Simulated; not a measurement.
# Pt2Ho2O4, PBE +U: a self-consistent calculation at fixed positions

Program: an electronic-structure code (development build), plane waves with its own PAW datasets. The cell is a known structure type with other elements put in, at an estimated volume. It was generated, and needn't be a real material.

## Input

Lengths are in Å, energies in eV and positions fractional. Keys for the starting density, mixing and convergence are left out.

```yaml
crystal:
  lattice:
    - [3.362103, 0.0, 0.0]
    - [-3.362102, 5.823338, 0.0]
    - [-1.681051, 0.970553, 6.05351]
  atoms:
    - { symbol: Pt, position: [0.0, 0.0, 0.0] }
    - { symbol: Pt, position: [0.0, 0.5, 0.0] }
    - { symbol: Ho, position: [0.5, 0.25, 0.5], spin: 4.0 }
    - { symbol: Ho, position: [0.5, 0.75, 0.5], spin: -4.0 }
    - { symbol: O, position: [0.1091, 0.44545, 0.3273] }
    - { symbol: O, position: [0.1091, 0.94545, 0.3273] }
    - { symbol: O, position: [0.8909, 0.05455, 0.6727] }
    - { symbol: O, position: [0.8909, 0.55455, 0.6727] }
kpoints:
  mp_grid: { grid: [6, 3, 3], shift: [0.0, 0.5, 0.5] }
magnetization:
  spin_polarized: true
scf:
  occupations: { method: fermi_dirac }
hamiltonian:
  pseudopotentials: { kind: paw }
  xc: pbe
  hubbard:
    projectors: all-electron-ortho-atomic
    sites:
      - { species: Ho, l: f, u_eff: 4.45 }
      - { species: O, l: p, u_eff: 0.0 }
    v: [{ species: [Ho, O], l: [f, p], v: 0.77, r_cut: 2.646 }]
basis:
  ecutwfc: 420
```

## Result

- Free energy: -49959.0882 eV per cell, -6244.8860 eV per atom (its zero depends on the PAW datasets)
- Energy extrapolated to zero smearing: -49959.0172 eV per cell
- Valence electrons: 102
- k-points at the start of the run: 28
- Spin: collinear
- Total spin moment of the cell: about 0.0 μB

Electrons near each atom are the smooth valence density's integral over a sphere (radii in Å: Pt 1.40, Ho 1.40, O 0.95). The spheres may overlap, only waves up to 11 Å⁻¹ are summed, and the values aren't ionic charges. The spin moments are the program's own, from other spheres that don't overlap.

| Atom | Electrons | Spin moment, μB |
|---|---|---|
| Pt 1 | 16.93 | 0.00 |
| Pt 2 | 16.93 | 0.00 |
| Ho 3 | 19.23 | 3.87 |
| Ho 4 | 19.23 | -3.87 |
| O 5 | 5.81 | 0.00 |
| O 6 | 5.81 | 0.00 |
| O 7 | 5.81 | 0.00 |
| O 8 | 5.81 | 0.00 |

Long-wave Fourier components of the smooth valence density, as its integral over the cell times exp(-iG·r), in electrons:

| h k l | d, Å | Re | Im |
|---|---|---|---|
| 0 0 1 | 6.053 | -15.7 | 0.00 |
| 0 0 2 | 3.027 | 39.2 | 0.00 |
| 0 2 0 | 2.875 | 8.00 | 0.00 |
| 1 0 0 | 2.875 | 8.00 | 0.00 |
| 1 -2 -1 | 2.875 | 8.00 | 0.00 |
| 0 2 1 | 2.773 | 48.7 | 0.00 |
| 1 0 -1 | 2.773 | 48.7 | 0.00 |
| 1 -2 0 | 2.773 | 48.7 | 0.00 |
| 0 2 -1 | 2.451 | 26.1 | 0.00 |
| 1 0 1 | 2.451 | 26.1 | 0.00 |
| 1 -2 -2 | 2.451 | 26.1 | 0.00 |
| 1 0 -2 | 2.272 | -19.5 | 0.00 |
| 1 -2 1 | 2.272 | -19.5 | 0.00 |
| 0 2 2 | 2.272 | -19.5 | 0.00 |

This state isn't known to be the ground state. An open f shell has many self-consistent states, and a run often ends in a higher one.
